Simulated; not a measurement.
# Ce2Si2Au2, PBE: a self-consistent calculation at fixed positions

Program: an electronic-structure code (development build), plane waves with its own PAW datasets. The cell is a known structure type with other elements put in, then strained and with its atoms displaced. It was generated, and needn't be a real material.

## Input

Lengths are in Å, energies in eV and positions fractional. Keys for the starting density, mixing and convergence are left out.

```yaml
crystal:
  lattice:
    - [2.194169, 3.805651, 0.041579]
    - [-2.26554, 3.846858, 0.03622]
    - [0.008749, 0.07332, 7.411185]
  atoms:
    - { symbol: Ce, position: [0.044275, 0.009152, 0.032684] }
    - { symbol: Ce, position: [0.937438, 0.040535, 0.549251] }
    - { symbol: Si, position: [0.715585, 0.595999, 0.758119] }
    - { symbol: Si, position: [0.352291, 0.377687, 0.292953] }
    - { symbol: Au, position: [0.678534, 0.66179, 0.229096] }
    - { symbol: Au, position: [0.314134, 0.396632, 0.724184] }
kpoints:
  mp_grid: { grid: [5, 5, 3], shift: [0.5, 0.0, 0.0] }
magnetization:
  spin_polarized: true
scf:
  occupations: { method: fermi_dirac }
hamiltonian:
  pseudopotentials: { kind: paw }
  xc: pbe
basis:
  ecutwfc: 420
```

## Result

- Free energy: -40724.0936 eV per cell, -6787.3489 eV per atom (its zero depends on the PAW datasets)
- Energy extrapolated to zero smearing: -40723.9180 eV per cell
- Valence electrons: 70
- k-points at the start of the run: 38
- Spin: collinear
- Total spin moment of the cell: about 1.3 μB

Electrons near each atom are the smooth valence density's integral over a sphere (radii in Å: Ce 1.40, Si 1.40, Au 1.40). The spheres may overlap, only waves up to 11 Å⁻¹ are summed, and the values aren't ionic charges. The spin moments are the program's own, from other spheres that don't overlap.

| Atom | Electrons | Spin moment, μB |
|---|---|---|
| Ce 1 | 9.37 | 0.66 |
| Ce 2 | 9.52 | 0.43 |
| Si 3 | 3.72 | 0.00 |
| Si 4 | 3.42 | -0.01 |
| Au 5 | 18.06 | 0.00 |
| Au 6 | 18.22 | 0.00 |

Long-wave Fourier components of the smooth valence density, as the integral over the cell of the density times exp(-iG·r), in electrons:

| h k l | d, Å | Re | Im |
|---|---|---|---|
| 0 0 1 | 7.410 | -0.99 | 1.05 |
| 0 1 0 | 3.884 | -8.75 | 1.18 |
| 1 1 0 | 3.825 | 0.60 | 0.62 |
| 1 0 0 | 3.822 | -0.97 | 0.87 |
| 0 0 2 | 3.705 | -18.7 | -13.0 |
| 0 1 1 | 3.451 | 18.6 | 1.00 |
| 0 1 -1 | 3.429 | -15.9 | 7.22 |
| 1 1 1 | 3.427 | -21.5 | -2.50 |
| 1 0 1 | 3.414 | 20.4 | 1.93 |
| 1 0 -1 | 3.380 | -18.9 | -1.26 |
| 1 1 -1 | 3.372 | 20.3 | -10.4 |
| 0 1 2 | 2.692 | 20.5 | -3.28 |
| 1 1 2 | 2.688 | 14.7 | -3.07 |
| 1 0 2 | 2.677 | 14.7 | -1.14 |

This state isn't known to be the ground state. An open f shell has many self-consistent states, and a run often ends in a higher one.
